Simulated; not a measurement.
# OH2, PBE: a self-consistent calculation at fixed positions

Program: an electronic-structure code (development build), plane waves with its own PAW datasets. The system is an isolated atom, molecule or cluster in a periodic box.

## Input

Lengths are in Å, energies in eV and positions fractional. Keys for the starting density, mixing and convergence are left out.

```yaml
crystal:
  lattice:
    - [11.507342, 0.0, 0.0]
    - [0.0, 11.573311, 0.0]
    - [0.0, 0.0, 11.593268]
  atoms:
    - { symbol: O, position: [0.466152862, 0.514985101, 0.537302122] }
    - { symbol: H, position: [0.533847138, 0.463495756, 0.534119218] }
    - { symbol: H, position: [0.468913991, 0.536504244, 0.462697878] }
kpoints:
  mp_grid: { grid: [1, 1, 1], shift: [0.0, 0.0, 0.0] }
magnetization:
  spin_polarized: false
scf:
  occupations: { method: methfessel_paxton, width: 0.0788 }
  lower_state_search: "off"
hamiltonian:
  pseudopotentials: { kind: paw }
  xc: pbe
basis:
  ecutwfc: 420
```

## Result

- Free energy: -599.0252 eV per cell, -199.6751 eV per atom (its zero depends on the PAW datasets)
- Energy extrapolated to zero smearing: -599.0252 eV per cell
- Valence electrons: 8
- k-points at the start of the run: 1
- Spin: not polarised

Electrons near each atom are the smooth valence density's integral over a sphere (radii in Å: O 0.95, H 0.66). The spheres may overlap, only waves up to 11 Å⁻¹ are summed, and the values aren't ionic charges.

| Atom | Electrons |
|---|---|
| O 1 | 6.01 |
| H 2 | 1.02 |
| H 3 | 1.26 |

Long-wave Fourier components of the smooth valence density, as its integral over the cell times exp(-iG·r), in electrons:

| h k l | d, Å | Re | Im |
|---|---|---|---|
| 0 0 1 | 11.593 | -7.58 | 1.49 |
| 0 1 0 | 11.573 | -7.72 | 0.60 |
| 1 0 0 | 11.507 | -7.61 | -1.35 |
| 0 1 1 | 8.191 | 7.23 | -2.01 |
| 0 1 -1 | 8.191 | 7.41 | 0.87 |
| 1 0 1 | 8.167 | 7.47 | -0.14 |
| 1 0 -1 | 8.167 | 6.97 | 2.69 |
| 1 1 0 | 8.160 | 7.50 | 0.73 |
| 1 -1 0 | 8.160 | 7.20 | 1.88 |
| 1 1 1 | 6.673 | -7.28 | 0.70 |
| 1 1 -1 | 6.673 | -6.96 | -2.09 |
| 1 -1 1 | 6.673 | -7.16 | -0.44 |
| 1 -1 -1 | 6.673 | -6.49 | -3.13 |
| 0 0 2 | 5.797 | 6.46 | -2.68 |

This state isn't known to be the ground state.
